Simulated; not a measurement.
# Cs2Ag6Se4, PBE: a self-consistent calculation at fixed positions

Program: an electronic-structure code (development build), plane waves with its own PAW datasets. The cell is disordered. It was generated, and needn't be a real material.

## Input

Lengths are in Å, energies in eV and positions fractional. Keys for the starting density, mixing and convergence are left out.

```yaml
crystal:
  lattice:
    - [8.684157, -1.025977, 0.524702]
    - [0.740079, 5.212815, 1.140251]
    - [0.232216, -0.587448, 7.141202]
  atoms:
    - { symbol: Cs, position: [0.529943, 0.068214, 0.775079] }
    - { symbol: Cs, position: [0.241745, 0.420468, 0.176979] }
    - { symbol: Ag, position: [0.629568, 0.5102, 0.048687] }
    - { symbol: Ag, position: [0.683679, 0.071593, 0.309223] }
    - { symbol: Se, position: [0.412674, 0.713477, 0.474568] }
    - { symbol: Se, position: [0.695503, 0.595216, 0.509006] }
    - { symbol: Ag, position: [0.176261, 0.480607, 0.700281] }
    - { symbol: Ag, position: [0.999419, 0.91402, 0.286937] }
    - { symbol: Se, position: [0.167258, 0.97202, 0.928136] }
    - { symbol: Se, position: [0.175718, 0.979986, 0.567885] }
    - { symbol: Ag, position: [0.874884, 0.84438, 0.9378] }
    - { symbol: Ag, position: [0.906364, 0.238638, 0.623086] }
kpoints:
  mp_grid: { grid: [2, 4, 3], shift: [0.5, 0.5, 0.0] }
magnetization:
  spin_polarized: false
scf:
  occupations: { method: fermi_dirac }
  lower_state_search: "off"
hamiltonian:
  pseudopotentials: { kind: paw }
  xc: pbe
basis:
  ecutwfc: 420
```

## Result

- Free energy: -78759.7099 eV per cell, -6563.3092 eV per atom (its zero depends on the PAW datasets)
- Energy extrapolated to zero smearing: -78759.6349 eV per cell
- Valence electrons: 196
- k-points at the start of the run: 12
- Spin: not polarised

Electrons near each atom are the smooth valence density's integral over a sphere (radii in Å: Cs 1.40, Ag 1.40, Se 1.40). The spheres may overlap, only waves up to 11 Å⁻¹ are summed, and the values aren't ionic charges.

| Atom | Electrons |
|---|---|
| Cs 1 | 6.71 |
| Cs 2 | 6.72 |
| Ag 3 | 17.92 |
| Ag 4 | 17.89 |
| Se 5 | 14.98 |
| Se 6 | 14.89 |
| Ag 7 | 17.93 |
| Ag 8 | 17.94 |
| Se 9 | 15.00 |
| Se 10 | 15.03 |
| Ag 11 | 17.92 |
| Ag 12 | 17.95 |

Long-wave Fourier components of the smooth valence density, as the integral over the cell of the density times exp(-iG·r), in electrons:

| h k l | d, Å | Re | Im |
|---|---|---|---|
| 1 0 0 | 8.713 | 23.2 | 9.69 |
| 0 0 1 | 7.069 | -20.6 | 8.59 |
| 1 0 1 | 5.772 | 25.8 | 22.5 |
| 0 1 0 | 5.336 | 19.6 | 17.8 |
| 1 0 -1 | 5.245 | -20.0 | -8.93 |
| 1 1 0 | 4.596 | 36.8 | -8.27 |
| 0 1 1 | 4.561 | 10.8 | -8.01 |
| 1 -1 0 | 4.506 | 28.0 | 0.11 |
| 2 0 0 | 4.356 | -18.3 | -30.2 |
| 1 1 1 | 4.184 | 10.7 | 9.16 |
| 0 1 -1 | 4.010 | -7.43 | 16.3 |
| 1 -1 -1 | 3.911 | 31.0 | -19.3 |
| 2 0 1 | 3.882 | -4.30 | -15.2 |
| 1 -1 1 | 3.697 | 19.2 | -39.5 |

This state isn't known to be the ground state.
